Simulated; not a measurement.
# Pb6Y2, a composed functional: a self-consistent calculation at fixed positions

Program: an electronic-structure code (development build), plane waves with its own PAW datasets. The cell is strained, with displaced atoms. It was generated, and needn't be a real material.

## Input

Lengths are in Å, energies in eV and positions fractional. Keys for the starting density, mixing and convergence are left out.

```yaml
crystal:
  lattice:
    - [4.850977, -0.029071, -4.760108]
    - [-0.030196, 4.783335, -0.001125]
    - [4.935297, -0.031321, 4.844427]
  atoms:
    - { symbol: Pb, position: [0.255111, 0.447106, 0.693362] }
    - { symbol: Pb, position: [0.765595, 0.50975, 0.194834] }
    - { symbol: Pb, position: [0.983252, 0.005534, 0.475562] }
    - { symbol: Pb, position: [0.541593, 0.93754, 0.040165] }
    - { symbol: Pb, position: [0.205169, 0.530156, 0.234826] }
    - { symbol: Pb, position: [0.728684, 0.563606, 0.723861] }
    - { symbol: "Y", position: [0.995006, 0.068893, 0.038947] }
    - { symbol: "Y", position: [0.503094, 0.020415, 0.48639] }
kpoints:
  mp_grid: { grid: [3, 4, 3], shift: [0.0, 0.0, 0.0] }
magnetization:
  spin_polarized: false
scf:
  occupations: { method: fermi_dirac }
  lower_state_search: "off"
hamiltonian:
  pseudopotentials: { kind: paw }
  xc: { exchange: { rpw86: 0.16, rpbe: 0.84 }, correlation: pbe }
basis:
  ecutwfc: 420
```

## Result

- Free energy: -79316.5130 eV per cell, -9914.5641 eV per atom (its zero depends on the PAW datasets)
- Energy extrapolated to zero smearing: -79316.4428 eV per cell
- Valence electrons: 106
- k-points at the start of the run: 19
- Spin: not polarised

Electrons near each atom are the smooth valence density's integral over a sphere (radii in Å: Pb 1.40, Y 1.40). The spheres may overlap, only waves up to 11 Å⁻¹ are summed, and the values aren't ionic charges.

| Atom | Electrons |
|---|---|
| Pb 1 | 12.09 |
| Pb 2 | 12.25 |
| Pb 3 | 12.12 |
| Pb 4 | 12.16 |
| Pb 5 | 12.15 |
| Pb 6 | 12.08 |
| Y 7 | 8.97 |
| Y 8 | 8.86 |

Long-wave Fourier components of the smooth valence density, as its integral over the cell times exp(-iG·r), in electrons:

| h k l | d, Å | Re | Im |
|---|---|---|---|
| 0 0 1 | 6.914 | -1.41 | -8.09 |
| 1 0 0 | 6.795 | 2.90 | 5.19 |
| 1 0 1 | 4.892 | -3.80 | 0.29 |
| 1 0 -1 | 4.802 | -4.39 | 12.2 |
| 0 1 0 | 4.783 | -5.66 | 2.70 |
| 0 1 -1 | 3.950 | -2.81 | 7.33 |
| 1 -1 0 | 3.927 | 4.70 | 9.10 |
| 0 1 1 | 3.917 | 0.47 | -1.88 |
| 1 1 0 | 3.896 | -7.99 | -2.22 |
| 0 0 2 | 3.457 | -2.79 | -18.9 |
| 1 -1 1 | 3.442 | -4.69 | 14.2 |
| 1 1 1 | 3.399 | -4.38 | -10.8 |
| 2 0 0 | 3.397 | -4.65 | -6.81 |
| 1 1 -1 | 3.389 | -4.92 | -5.70 |

This state isn't known to be the ground state.
